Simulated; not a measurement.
# CsSb, PBEsol: a self-consistent calculation at fixed positions

Program: an electronic-structure code (development build), plane waves with its own PAW datasets. The cell is a known structure type with other elements put in, then strained and with its atoms displaced. It was generated, and needn't be a real material.

## Input

Lengths are in Å, energies in eV and positions fractional. Keys for the starting density, mixing and convergence are left out.

```yaml
crystal:
  lattice:
    - [4.028164, 0.009482, 0.008277]
    - [0.009482, 4.085929, 0.015015]
    - [0.008277, 0.015015, 4.148463]
  atoms:
    - { symbol: Cs, position: [0.029933, 0.004763, 0.00085] }
    - { symbol: Sb, position: [0.523199, 0.486557, 0.497181] }
kpoints:
  mp_grid: { grid: [5, 5, 4], shift: [0.0, 0.0, 0.5] }
magnetization:
  spin_polarized: false
scf:
  occupations: { method: fermi_dirac, width: 0.0629 }
  lower_state_search: "off"
hamiltonian:
  pseudopotentials: { kind: paw }
  xc: pbesol
basis:
  ecutwfc: 420
```

## Result

- Free energy: -11993.4837 eV per cell, -5996.7419 eV per atom (its zero depends on the PAW datasets)
- Energy extrapolated to zero smearing: -11993.4658 eV per cell
- Valence electrons: 24
- k-points at the start of the run: 50
- Spin: not polarised

Electrons near each atom are the smooth valence density's integral over a sphere (radii in Å: Cs 1.40, Sb 1.40). The spheres may overlap, only waves up to 11 Å⁻¹ are summed, and the values aren't ionic charges.

| Atom | Electrons |
|---|---|
| Cs 1 | 6.74 |
| Sb 2 | 13.00 |

Long-wave Fourier components of the smooth valence density, as its integral over the cell times exp(-iG·r), in electrons:

| h k l | d, Å | Re | Im |
|---|---|---|---|
| 0 0 1 | 4.148 | -6.24 | -0.22 |
| 0 1 0 | 4.086 | -6.15 | -1.07 |
| 1 0 0 | 4.028 | -6.15 | 0.70 |
| 0 1 1 | 2.922 | 11.4 | 0.79 |
| 0 1 -1 | 2.900 | 11.3 | 0.51 |
| 1 0 1 | 2.896 | 11.2 | -1.62 |
| 1 0 -1 | 2.884 | 11.1 | -1.88 |
| 1 1 0 | 2.875 | 11.1 | -1.10 |
| 1 -1 0 | 2.862 | 10.9 | -2.35 |
| 1 1 1 | 2.372 | -5.48 | -0.05 |
| 1 -1 -1 | 2.358 | -5.24 | 1.48 |
| 1 1 -1 | 2.354 | -5.45 | 0.22 |
| 1 -1 1 | 2.353 | -5.30 | 1.22 |
| 0 0 2 | 2.074 | 6.91 | 0.21 |

This state isn't known to be the ground state.
